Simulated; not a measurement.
# GaSn3, LDA with spin-orbit coupling: a self-consistent calculation at fixed positions

Program: an electronic-structure code (development build), plane waves with its own PAW datasets. The cell is a known structure type with other elements put in, at an estimated volume. It was generated, and needn't be a real material.

## Input

Lengths are in Å, energies in eV and positions fractional. Keys for the starting density, mixing and convergence are left out.

```yaml
crystal:
  lattice:
    - [4.555559, 0.0, 0.0]
    - [0.0, 4.555559, 0.0]
    - [0.0, 0.0, 4.555559]
  atoms:
    - { symbol: Ga, position: [0.0, 0.0, 0.0] }
    - { symbol: Sn, position: [0.0, 0.5, 0.5] }
    - { symbol: Sn, position: [0.5, 0.0, 0.5] }
    - { symbol: Sn, position: [0.5, 0.5, 0.0] }
kpoints:
  mp_grid: { grid: [4, 4, 4], shift: [0.0, 0.0, 0.0] }
magnetization:
  noncollinear: true
  spin_orbit: true
scf:
  occupations: { method: fermi_dirac }
hamiltonian:
  pseudopotentials: { kind: paw_fr }
  xc: lda
basis:
  ecutwfc: 420
```

## Result

- Free energy: -21351.6441 eV per cell, -5337.9110 eV per atom (its zero depends on the PAW datasets)
- Energy extrapolated to zero smearing: -21351.6060 eV per cell
- Valence electrons: 55
- k-points at the start of the run: 10
- Spin: spinor wavefunctions, with every site's spin moment under 0.01 μB

Electrons near each atom are the smooth valence density's integral over a sphere (radii in Å: Ga 1.40, Sn 1.40). The spheres may overlap, only waves up to 11 Å⁻¹ are summed, and the values aren't ionic charges.

| Atom | Electrons |
|---|---|
| Ga 1 | 11.81 |
| Sn 2 | 12.23 |
| Sn 3 | 12.23 |
| Sn 4 | 12.23 |

Long-wave Fourier components of the smooth valence density, as its integral over the cell times exp(-iG·r), in electrons:

| h k l | d, Å | Re | Im |
|---|---|---|---|
| 0 0 1 | 4.556 | 0.13 | 0.00 |
| 0 1 0 | 4.556 | 0.13 | 0.00 |
| 1 0 0 | 4.556 | 0.13 | 0.00 |
| 0 1 1 | 3.221 | 0.79 | 0.00 |
| 0 1 -1 | 3.221 | 0.79 | 0.00 |
| 1 0 1 | 3.221 | 0.79 | 0.00 |
| 1 0 -1 | 3.221 | 0.79 | 0.00 |
| 1 1 0 | 3.221 | 0.79 | 0.00 |
| 1 -1 0 | 3.221 | 0.79 | 0.00 |
| 1 1 1 | 2.630 | 29.9 | 0.00 |
| 1 1 -1 | 2.630 | 29.9 | 0.00 |
| 1 -1 1 | 2.630 | 29.9 | 0.00 |
| 1 -1 -1 | 2.630 | 29.9 | 0.00 |
| 0 0 2 | 2.278 | 26.0 | 0.00 |

This state isn't known to be the ground state.
